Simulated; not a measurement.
# Br12Te2K3Cs, r2SCAN: a self-consistent calculation at fixed positions

Program: an electronic-structure code (development build), plane waves with its own PAW datasets. The cell is a crystal's, with a point defect. It was generated, and needn't be a real material.

## Input

Lengths are in Å, energies in eV and positions fractional. Keys for the starting density, mixing and convergence are left out.

```yaml
crystal:
  lattice:
    - [-5.544457, 11.182864, 5.466036]
    - [5.532595, 0.022986, 5.408202]
    - [5.553947, 5.59536, 0.001635]
  atoms:
    - { symbol: Br, position: [0.364392, 0.625238, 0.249396] }
    - { symbol: Br, position: [0.886415, 0.088739, 0.237639] }
    - { symbol: Br, position: [0.122233, 0.837826, 0.289574] }
    - { symbol: Br, position: [0.604362, 0.37798, 0.22269] }
    - { symbol: Br, position: [0.11771, 0.885135, 0.748648] }
    - { symbol: Br, position: [0.628512, 0.385324, 0.745625] }
    - { symbol: Br, position: [0.373687, 0.598785, 0.803492] }
    - { symbol: Br, position: [0.892907, 0.132911, 0.776633] }
    - { symbol: Br, position: [0.153607, 0.353126, 0.732187] }
    - { symbol: Br, position: [0.625142, 0.817626, 0.768168] }
    - { symbol: Br, position: [0.375158, 0.137449, 0.265027] }
    - { symbol: Br, position: [0.872889, 0.634683, 0.280227] }
    - { symbol: Te, position: [0.983119, 0.975572, 0.99542] }
    - { symbol: Te, position: [0.518138, 0.522032, 0.986808] }
    - { symbol: K, position: [0.105464, 0.397748, 0.229512] }
    - { symbol: Cs, position: [0.642136, 0.869687, 0.231144] }
    - { symbol: K, position: [0.397312, 0.112232, 0.750658] }
    - { symbol: K, position: [0.883107, 0.621618, 0.752059] }
kpoints:
  mp_grid: { grid: [2, 3, 3], shift: [0.5, 0.0, 0.0] }
magnetization:
  spin_polarized: false
scf:
  occupations: { method: fermi_dirac }
  lower_state_search: "off"
hamiltonian:
  pseudopotentials: { kind: paw }
  xc: r2scan
total_charge: 2
basis:
  ecutwfc: 500
```

## Result

- Free energy: -57837.4301 eV per cell, -3213.1906 eV per atom (its zero depends on the PAW datasets)
- Energy extrapolated to zero smearing: -57837.2562 eV per cell
- Valence electrons: 150
- k-points at the start of the run: 9
- Spin: not polarised

Electrons near each atom are the smooth valence density's integral over a sphere (radii in Å: Br 1.40, Te 1.40, K 1.40, Cs 1.40). The spheres may overlap, only waves up to 11 Å⁻¹ are summed, and the values aren't ionic charges.

| Atom | Electrons |
|---|---|
| Br 1 | 5.91 |
| Br 2 | 6.12 |
| Br 3 | 5.91 |
| Br 4 | 6.23 |
| Br 5 | 6.01 |
| Br 6 | 6.03 |
| Br 7 | 6.00 |
| Br 8 | 6.25 |
| Br 9 | 5.91 |
| Br 10 | 6.33 |
| Br 11 | 5.95 |
| Br 12 | 6.10 |
| Te 13 | 14.08 |
| Te 14 | 14.24 |
| K 15 | 7.76 |
| Cs 16 | 6.66 |
| K 17 | 7.76 |
| K 18 | 7.76 |

Long-wave Fourier components of the smooth valence density, as its integral over the cell times exp(-iG·r), in electrons:

| h k l | d, Å | Re | Im |
|---|---|---|---|
| 1 0 0 | 12.775 | 1.10 | 2.59 |
| 1 0 1 | 6.713 | -3.14 | 2.08 |
| 0 1 1 | 6.678 | 1.05 | 2.28 |
| 0 1 0 | 6.550 | -3.50 | 6.44 |
| 2 0 0 | 6.388 | 30.9 | 0.95 |
| 1 1 1 | 6.378 | 35.3 | 0.74 |
| 0 0 1 | 6.375 | 30.2 | 2.04 |
| 1 -1 0 | 6.342 | 31.8 | -2.15 |
| 2 0 1 | 5.588 | 21.4 | 2.20 |
| 1 -1 -1 | 5.546 | 19.5 | 2.22 |
| 1 1 0 | 5.422 | 18.9 | 2.98 |
| 2 -1 0 | 5.086 | 0.34 | 8.34 |
| 2 1 1 | 5.063 | -2.53 | 14.1 |
| 1 0 -1 | 5.046 | -1.98 | 6.98 |

This state isn't known to be the ground state.
